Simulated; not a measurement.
# Au2InLu, PBEsol with spin-orbit coupling: a self-consistent calculation at fixed positions

Program: an electronic-structure code (development build), plane waves with its own PAW datasets. The cell is strained, with displaced atoms. It was generated, and needn't be a real material.

## Input

Lengths are in Å, energies in eV and positions fractional. Keys for the starting density, mixing and convergence are left out.

```yaml
crystal:
  lattice:
    - [-0.011784, 3.422789, 3.436642]
    - [3.442011, -0.025364, 3.450222]
    - [3.419217, 3.413577, -0.002571]
  atoms:
    - { symbol: Au, position: [0.230572, 0.312179, 0.232023] }
    - { symbol: Au, position: [0.759232, 0.766844, 0.75707] }
    - { symbol: In, position: [0.97413, 0.032747, 0.976177] }
    - { symbol: Lu, position: [0.467981, 0.537673, 0.521879] }
kpoints:
  mp_grid: { grid: [5, 5, 5], shift: [0.5, 0.0, 0.5] }
magnetization:
  noncollinear: true
  spin_orbit: true
scf:
  occupations: { method: cold, width: 0.0244 }
hamiltonian:
  pseudopotentials: { kind: paw_fr }
  xc: pbesol
basis:
  ecutwfc: 420
```

## Result

- Free energy: -46245.8430 eV per cell, -11561.4607 eV per atom (its zero depends on the PAW datasets)
- Energy extrapolated to zero smearing: -46245.8431 eV per cell
- Valence electrons: 76
- k-points at the start of the run: 63
- Spin: spinor wavefunctions, with every site's spin moment under 0.01 μB

Electrons near each atom are the smooth valence density's integral over a sphere (radii in Å: Au 1.40, In 1.40, Lu 1.40). The spheres may overlap, only waves up to 11 Å⁻¹ are summed, and the values aren't ionic charges.

| Atom | Electrons |
|---|---|
| Au 1 | 17.90 |
| Au 2 | 17.91 |
| In 3 | 11.51 |
| Lu 4 | 22.91 |

Long-wave Fourier components of the smooth valence density, as its integral over the cell times exp(-iG·r), in electrons:

| h k l | d, Å | Re | Im |
|---|---|---|---|
| 0 1 0 | 3.993 | -14.0 | 3.72 |
| 1 0 0 | 3.972 | -7.57 | -2.36 |
| 0 0 1 | 3.958 | -8.08 | 4.16 |
| 1 1 1 | 3.954 | -10.9 | 4.50 |
| 1 1 0 | 3.445 | 1.40 | 4.61 |
| 0 1 1 | 3.436 | 0.12 | -1.71 |
| 1 0 1 | 3.431 | 0.78 | 2.06 |
| 1 -1 0 | 2.440 | 36.7 | 13.6 |
| 1 2 1 | 2.437 | 36.6 | -14.3 |
| 0 1 -1 | 2.437 | 38.1 | -8.69 |
| 1 0 -1 | 2.429 | 38.7 | 4.96 |
| 2 1 1 | 2.425 | 38.9 | -0.75 |
| 1 1 2 | 2.416 | 38.1 | -5.70 |
| 1 2 0 | 2.082 | -5.17 | 0.98 |

This state isn't known to be the ground state.
